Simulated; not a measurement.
# Si3Al2Sr2, PBE: a self-consistent calculation at fixed positions

Program: an electronic-structure code (development build), plane waves with its own PAW datasets. The cell is a crystal's, with a point defect. It was generated, and needn't be a real material.

## Input

Lengths are in Å, energies in eV and positions fractional. Keys for the starting density, mixing and convergence are left out.

```yaml
crystal:
  lattice:
    - [0.032696, 0.020472, 4.656291]
    - [3.998802, -0.047319, 0.02758]
    - [1.872657, 9.039443, -2.274068]
  atoms:
    - { symbol: Si, position: [0.381134, 0.621433, 0.737818] }
    - { symbol: Si, position: [0.661206, 0.42226, 0.26589] }
    - { symbol: Al, position: [0.425366, 0.0449, 0.872321] }
    - { symbol: Al, position: [0.629295, 0.851724, 0.134232] }
    - { symbol: Sr, position: [0.965138, 0.451052, 0.000637] }
    - { symbol: Sr, position: [0.224161, 0.762004, 0.392833] }
    - { symbol: Si, position: [0.790099, 0.144147, 0.645029] }
kpoints:
  mp_grid: { grid: [4, 5, 2], shift: [0.0, 0.0, 0.5] }
magnetization:
  spin_polarized: false
scf:
  occupations: { method: fermi_dirac }
  lower_state_search: "off"
hamiltonian:
  pseudopotentials: { kind: paw }
  xc: pbe
basis:
  ecutwfc: 420
```

## Result

- Free energy: -10068.1439 eV per cell, -1438.3063 eV per atom (its zero depends on the PAW datasets)
- Energy extrapolated to zero smearing: -10068.0854 eV per cell
- Valence electrons: 38
- k-points at the start of the run: 20
- Spin: not polarised

Electrons near each atom are the smooth valence density's integral over a sphere (radii in Å: Si 1.40, Al 1.40, Sr 1.40). The spheres may overlap, only waves up to 11 Å⁻¹ are summed, and the values aren't ionic charges.

| Atom | Electrons |
|---|---|
| Si 1 | 3.29 |
| Si 2 | 3.58 |
| Al 3 | 2.37 |
| Al 4 | 2.69 |
| Sr 5 | 8.15 |
| Sr 6 | 8.06 |
| Si 7 | 2.73 |

Long-wave Fourier components of the smooth valence density, as its integral over the cell times exp(-iG·r), in electrons:

| h k l | d, Å | Re | Im |
|---|---|---|---|
| 0 0 1 | 9.071 | 2.71 | -2.96 |
| 0 0 2 | 4.536 | 2.76 | 4.38 |
| 1 0 0 | 4.520 | 2.84 | -2.02 |
| 1 0 -1 | 4.500 | 4.93 | 6.37 |
| 0 1 0 | 3.924 | -5.61 | 3.87 |
| 0 1 1 | 3.884 | -1.68 | -3.91 |
| 1 0 1 | 3.705 | 2.60 | 4.12 |
| 1 0 -2 | 3.673 | 0.22 | -1.01 |
| 0 1 -1 | 3.372 | -7.86 | -5.77 |
| 0 1 2 | 3.299 | -7.64 | -0.68 |
| 1 1 0 | 3.054 | 2.67 | -2.38 |
| 0 0 3 | 3.024 | 7.40 | -3.64 |
| 1 -1 -1 | 3.012 | 2.03 | -0.98 |
| 1 1 -1 | 2.906 | -7.98 | -0.85 |

This state isn't known to be the ground state.
